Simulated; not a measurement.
# Ca2Cl2F2, r2SCAN: a self-consistent calculation at fixed positions

Program: an electronic-structure code (development build), plane waves with its own PAW datasets. The cell is disordered. It was generated, and needn't be a real material.

## Input

Lengths are in Å, energies in eV and positions fractional. Keys for the starting density, mixing and convergence are left out.

```yaml
crystal:
  lattice:
    - [4.499034, 1.085501, -0.794925]
    - [0.227668, 4.327758, -0.68116]
    - [0.695928, 1.277745, 5.472624]
  atoms:
    - { symbol: Ca, position: [0.716557, 0.844763, 0.34638] }
    - { symbol: Ca, position: [0.515161, 0.348261, 0.836392] }
    - { symbol: Cl, position: [0.03609, 0.265847, 0.131122] }
    - { symbol: Cl, position: [0.066787, 0.209784, 0.554225] }
    - { symbol: F, position: [0.20255, 0.938277, 0.877015] }
    - { symbol: F, position: [0.414245, 0.43928, 0.383811] }
kpoints:
  mp_grid: { grid: [4, 4, 3], shift: [0.5, 0.0, 0.5] }
magnetization:
  spin_polarized: false
scf:
  occupations: { method: fermi_dirac }
  lower_state_search: "off"
hamiltonian:
  pseudopotentials: { kind: paw }
  xc: r2scan
basis:
  ecutwfc: 500
```

## Result

- Free energy: -7435.4432 eV per cell, -1239.2405 eV per atom (its zero depends on the PAW datasets)
- Energy extrapolated to zero smearing: -7435.4321 eV per cell
- Valence electrons: 48
- k-points at the start of the run: 24
- Spin: not polarised

Electrons near each atom are the smooth valence density's integral over a sphere (radii in Å: Ca 1.40, Cl 1.28, F 0.96). The spheres may overlap, only waves up to 11 Å⁻¹ are summed, and the values aren't ionic charges.

| Atom | Electrons |
|---|---|
| Ca 1 | 8.30 |
| Ca 2 | 8.31 |
| Cl 3 | 6.41 |
| Cl 4 | 6.42 |
| F 5 | 6.75 |
| F 6 | 6.72 |

Long-wave Fourier components of the smooth valence density, as its integral over the cell times exp(-iG·r), in electrons:

| h k l | d, Å | Re | Im |
|---|---|---|---|
| 0 0 1 | 5.644 | -2.17 | -1.88 |
| 1 0 0 | 4.473 | -2.24 | -5.00 |
| 0 1 0 | 4.166 | 0.37 | -9.74 |
| 1 1 0 | 3.653 | 3.74 | -1.29 |
| 1 0 -1 | 3.538 | -4.69 | -2.68 |
| 0 1 1 | 3.489 | 6.70 | 1.02 |
| 1 0 1 | 3.474 | 8.16 | -5.36 |
| 0 1 -1 | 3.229 | -0.79 | -3.39 |
| 1 1 1 | 3.148 | 7.46 | 4.12 |
| 1 1 -1 | 2.992 | 1.86 | -12.6 |
| 0 0 2 | 2.822 | -1.32 | 15.1 |
| 1 -1 0 | 2.670 | 12.5 | 0.08 |
| 1 -1 -1 | 2.474 | -17.2 | -4.27 |
| 0 1 2 | 2.429 | -3.84 | -1.45 |

This state isn't known to be the ground state.
